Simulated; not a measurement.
# Se4AuMg2, a composed functional: a self-consistent calculation at fixed positions

Program: an electronic-structure code (development build), plane waves with its own PAW datasets. The cell is a known structure type with other elements put in, at an estimated volume. It was generated, and needn't be a real material.

## Input

Lengths are in Å, energies in eV and positions fractional. Keys for the starting density, mixing and convergence are left out.

```yaml
crystal:
  lattice:
    - [0.0, 5.530391, 0.0]
    - [5.530391, 0.0, 0.0]
    - [2.765195, 2.765195, -5.660879]
  atoms:
    - { symbol: Se, position: [0.367, 0.407, 0.726] }
    - { symbol: Se, position: [0.593, 0.093, 0.274] }
    - { symbol: Se, position: [0.907, 0.867, 0.726] }
    - { symbol: Se, position: [0.133, 0.633, 0.274] }
    - { symbol: Au, position: [0.0, 0.0, 0.0] }
    - { symbol: Mg, position: [0.75, 0.25, 0.5] }
    - { symbol: Mg, position: [0.5, 0.5, 0.0] }
kpoints:
  mp_grid: { grid: [4, 4, 3], shift: [0.0, 0.0, 0.0] }
magnetization:
  spin_polarized: false
scf:
  occupations: { method: tetrahedron }
  lower_state_search: "off"
hamiltonian:
  pseudopotentials: { kind: paw }
  xc: { exchange: r2scan, correlation: pbesol }
basis:
  ecutwfc: 500
```

## Result

- Free energy: -38973.7432 eV per cell, -5567.6776 eV per atom (its zero depends on the PAW datasets)
- Valence electrons: 103
- k-points at the start of the run: 26
- Spin: not polarised

Electrons near each atom are the smooth valence density's integral over a sphere (radii in Å: Se 1.40, Au 1.40, Mg 1.40). The spheres may overlap, only waves up to 11 Å⁻¹ are summed, and the values aren't ionic charges.

| Atom | Electrons |
|---|---|
| Se 1 | 15.08 |
| Se 2 | 15.08 |
| Se 3 | 15.08 |
| Se 4 | 15.08 |
| Au 5 | 17.88 |
| Mg 6 | 9.20 |
| Mg 7 | 9.14 |

Long-wave Fourier components of the smooth valence density, as its integral over the cell times exp(-iG·r), in electrons:

| h k l | d, Å | Re | Im |
|---|---|---|---|
| 0 0 1 | 5.661 | 7.77 | 0.00 |
| 0 1 0 | 4.969 | 7.20 | -3.21 |
| 0 1 1 | 4.969 | 7.20 | 3.21 |
| 1 0 0 | 4.969 | 7.20 | 3.21 |
| 1 0 1 | 4.969 | 7.20 | -3.21 |
| 1 1 1 | 3.911 | 13.1 | 0.00 |
| 1 -1 0 | 3.911 | 13.1 | 0.00 |
| 1 1 0 | 3.217 | 27.0 | 44.4 |
| 1 1 2 | 3.217 | 27.0 | -44.4 |
| 1 -1 1 | 3.217 | 27.0 | 44.4 |
| 1 -1 -1 | 3.217 | 27.0 | -44.4 |
| 0 1 2 | 3.117 | 4.83 | -10.2 |
| 0 1 -1 | 3.117 | 4.83 | 10.2 |
| 1 0 2 | 3.117 | 4.83 | 10.2 |

This state isn't known to be the ground state.
